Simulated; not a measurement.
# Sr2Cl4O8, r2SCAN: a self-consistent calculation at fixed positions

Program: an electronic-structure code (development build), plane waves with its own PAW datasets. The cell is strained, with displaced atoms. It was generated, and needn't be a real material.

## Input

Lengths are in Å, energies in eV and positions fractional. Keys for the starting density, mixing and convergence are left out.

```yaml
crystal:
  lattice:
    - [5.843812, -0.051914, 0.053499]
    - [2.977258, -6.514893, 0.068651]
    - [-0.053488, 0.039291, -6.119688]
  atoms:
    - { symbol: Sr, position: [0.254011, 0.496574, 0.751572] }
    - { symbol: Sr, position: [0.743712, 0.504068, 0.250719] }
    - { symbol: Cl, position: [0.578201, 0.845835, 0.753355] }
    - { symbol: Cl, position: [0.921227, 0.150155, 0.752115] }
    - { symbol: Cl, position: [0.427104, 0.148961, 0.252296] }
    - { symbol: Cl, position: [0.076239, 0.853313, 0.251352] }
    - { symbol: O, position: [0.488361, 0.708063, 0.898459] }
    - { symbol: O, position: [0.014213, 0.289289, 0.901664] }
    - { symbol: O, position: [0.700548, 0.292883, 0.6012] }
    - { symbol: O, position: [0.796822, 0.71306, 0.598146] }
    - { symbol: O, position: [0.507207, 0.288648, 0.099305] }
    - { symbol: O, position: [0.993701, 0.709438, 0.100179] }
    - { symbol: O, position: [0.295173, 0.713268, 0.394899] }
    - { symbol: O, position: [0.200307, 0.288132, 0.399281] }
kpoints:
  mp_grid: { grid: [4, 3, 3], shift: [0.5, 0.0, 0.0] }
magnetization:
  spin_polarized: false
scf:
  occupations: { method: fermi_dirac, width: 0.0577 }
  lower_state_search: "off"
hamiltonian:
  pseudopotentials: { kind: paw }
  xc: r2scan
basis:
  ecutwfc: 500
```

## Result

- Free energy: -15985.1097 eV per cell, -1141.7936 eV per atom (its zero depends on the PAW datasets)
- Energy extrapolated to zero smearing: -15985.1097 eV per cell
- Valence electrons: 96
- k-points at the start of the run: 18
- Spin: not polarised

Electrons near each atom are the smooth valence density's integral over a sphere (radii in Å: Sr 1.40, Cl 1.28, O 0.95). The spheres may overlap, only waves up to 11 Å⁻¹ are summed, and the values aren't ionic charges.

| Atom | Electrons |
|---|---|
| Sr 1 | 7.99 |
| Sr 2 | 7.98 |
| Cl 3 | 7.35 |
| Cl 4 | 7.32 |
| Cl 5 | 7.30 |
| Cl 6 | 7.48 |
| O 7 | 5.77 |
| O 8 | 5.77 |
| O 9 | 5.81 |
| O 10 | 5.82 |
| O 11 | 5.76 |
| O 12 | 5.78 |
| O 13 | 5.87 |
| O 14 | 5.80 |

Long-wave Fourier components of the smooth valence density, as its integral over the cell times exp(-iG·r), in electrons:

| h k l | d, Å | Re | Im |
|---|---|---|---|
| 0 1 0 | 6.488 | -13.4 | 0.09 |
| 0 0 1 | 6.119 | 0.27 | -0.18 |
| 1 1 0 | 5.362 | 0.26 | 0.02 |
| 1 0 0 | 5.293 | -0.46 | -0.22 |
| 0 1 -1 | 4.480 | -0.50 | 0.24 |
| 0 1 1 | 4.423 | 0.13 | -0.37 |
| 1 1 -1 | 4.076 | -6.29 | 0.25 |
| 1 0 -1 | 4.025 | 6.70 | -0.28 |
| 1 1 1 | 3.990 | 6.39 | 0.13 |
| 1 0 1 | 3.982 | -6.78 | -0.52 |
| 1 2 0 | 3.505 | 0.24 | 0.42 |
| 1 -1 0 | 3.448 | 0.77 | -0.04 |
| 0 2 0 | 3.244 | -26.8 | 0.07 |
| 1 2 -1 | 3.069 | -27.3 | 0.17 |

This state isn't known to be the ground state.
